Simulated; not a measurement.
# Mg4Ce3, PBE: a self-consistent calculation at fixed positions

Program: an electronic-structure code (development build), plane waves with its own PAW datasets. The cell is a crystal's, with a point defect. It was generated, and needn't be a real material.

## Input

Lengths are in Å, energies in eV and positions fractional. Keys for the starting density, mixing and convergence are left out.

```yaml
crystal:
  lattice:
    - [3.858628, 4.018837, -3.863809]
    - [-3.873859, 3.979791, 3.809532]
    - [4.043374, -0.034754, 4.013801]
  atoms:
    - { symbol: Mg, position: [0.004549, 0.973169, 0.931686] }
    - { symbol: Mg, position: [0.476768, 0.503346, 0.953856] }
    - { symbol: Mg, position: [0.70031, 0.291416, 0.52953] }
    - { symbol: Mg, position: [0.260478, 0.694227, 0.515246] }
    - { symbol: Ce, position: [0.762035, 0.772996, 0.498758] }
    - { symbol: Ce, position: [0.50578, 0.967802, 0.024995] }
    - { symbol: Ce, position: [0.994242, 0.491064, 0.993006] }
kpoints:
  mp_grid: { grid: [3, 3, 3], shift: [0.0, 0.5, 0.5] }
magnetization:
  spin_polarized: false
scf:
  occupations: { method: fermi_dirac }
  lower_state_search: "off"
hamiltonian:
  pseudopotentials: { kind: paw }
  xc: pbe
basis:
  ecutwfc: 420
```

## Result

- Free energy: -27419.4137 eV per cell, -3917.0591 eV per atom (its zero depends on the PAW datasets)
- Energy extrapolated to zero smearing: -27418.9104 eV per cell
- Valence electrons: 76
- k-points at the start of the run: 14
- Spin: not polarised

Electrons near each atom are the smooth valence density's integral over a sphere (radii in Å: Mg 1.40, Ce 1.40). The spheres may overlap, only waves up to 11 Å⁻¹ are summed, and the values aren't ionic charges.

| Atom | Electrons |
|---|---|
| Mg 1 | 8.89 |
| Mg 2 | 8.86 |
| Mg 3 | 8.83 |
| Mg 4 | 8.83 |
| Ce 5 | 9.31 |
| Ce 6 | 9.28 |
| Ce 7 | 9.28 |

Long-wave Fourier components of the smooth valence density, as its integral over the cell times exp(-iG·r), in electrons:

| h k l | d, Å | Re | Im |
|---|---|---|---|
| 1 0 0 | 6.469 | -2.58 | 8.16 |
| 0 1 0 | 6.425 | -4.40 | 12.3 |
| 0 0 1 | 5.697 | 7.77 | 7.66 |
| 1 -1 0 | 5.447 | -6.55 | 1.37 |
| 0 1 -1 | 4.293 | 2.73 | -3.35 |
| 1 0 -1 | 4.287 | 2.40 | -9.44 |
| 1 0 1 | 4.264 | 2.01 | -5.34 |
| 0 1 1 | 4.233 | 3.44 | -5.35 |
| 1 1 0 | 3.999 | 11.6 | 4.43 |
| 1 -1 1 | 3.952 | 9.86 | 6.32 |
| 1 -1 -1 | 3.922 | 7.89 | -2.05 |
| 2 -1 0 | 3.315 | 9.12 | 1.47 |
| 1 -2 0 | 3.297 | 11.8 | -6.74 |
| 1 1 -1 | 3.292 | -4.50 | -10.8 |

This state isn't known to be the ground state.
